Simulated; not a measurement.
# TaSe2Pb, a composed functional: a self-consistent calculation at fixed positions

Program: an electronic-structure code (development build), plane waves with its own PAW datasets. The cell matches entry 1537921 of the Crystallography Open Database, at 1.020 times its volume per atom.

## Input

Lengths are in Å, energies in eV and positions fractional. Keys for the starting density, mixing and convergence are left out.

```yaml
crystal:
  lattice:
    - [3.46266, 0.0, 0.0]
    - [-1.73133, 2.998754, 0.0]
    - [0.0, 0.0, 9.41159]
  atoms:
    - { symbol: Ta, position: [0.3333, 0.6667, 0.5] }
    - { symbol: Se, position: [0.0, 0.0, 0.31] }
    - { symbol: Se, position: [0.0, 0.0, 0.69] }
    - { symbol: Pb, position: [0.0, 0.0, 0.0] }
kpoints:
  mp_grid: { grid: [4, 4, 1], shift: [0, 0, 0] }
magnetization:
  spin_polarized: false
scf:
  occupations: { method: fermi_dirac, width: 0.0348 }
hamiltonian:
  pseudopotentials: { kind: paw }
  xc: { exchange: pbe, correlation: pbe, exx: { coeff: 0.178 } }
basis:
  ecutwfc: 420
```

## Result

The hybrid ran on the mesh above. Its free energy and density were then corrected to a 6×6×2 mesh, by adding the change that a PBE run showed between the two meshes.

- Free energy: -32780.4645 eV per cell, -8195.1161 eV per atom (its zero depends on the PAW datasets)
- Valence electrons: 59
- k-points at the start of the run: 7
- Spin: not polarised

Electrons near each atom are the smooth valence density's integral over a sphere (radii in Å: Ta 1.40, Se 1.40, Pb 1.40). The spheres may overlap, only waves up to 11 Å⁻¹ are summed, and the values aren't ionic charges.

| Atom | Electrons |
|---|---|
| Ta 1 | 11.00 |
| Se 2 | 15.14 |
| Se 3 | 15.14 |
| Pb 4 | 11.91 |

Long-wave Fourier components of the smooth valence density, as its integral over the cell times exp(-iG·r), in electrons:

| h k l | d, Å | Re | Im |
|---|---|---|---|
| 0 0 1 | 9.412 | -10.3 | 0.00 |
| 0 0 2 | 4.706 | 0.35 | 0.00 |
| 0 0 3 | 3.137 | 21.4 | 0.00 |
| 0 1 0 | 2.999 | 25.9 | 5.60 |
| 1 0 0 | 2.999 | 25.9 | -5.60 |
| 1 -1 0 | 2.999 | 25.9 | 5.60 |
| 0 1 1 | 2.857 | 2.36 | -5.25 |
| 0 1 -1 | 2.857 | 2.36 | -5.25 |
| 1 0 1 | 2.857 | 2.36 | 5.25 |
| 1 0 -1 | 2.857 | 2.36 | 5.25 |
| 1 -1 1 | 2.857 | 2.36 | -5.25 |
| 1 -1 -1 | 2.857 | 2.36 | -5.25 |
| 0 1 2 | 2.529 | -10.5 | 4.41 |
| 0 1 -2 | 2.529 | -10.5 | 4.41 |

This state isn't known to be the ground state.
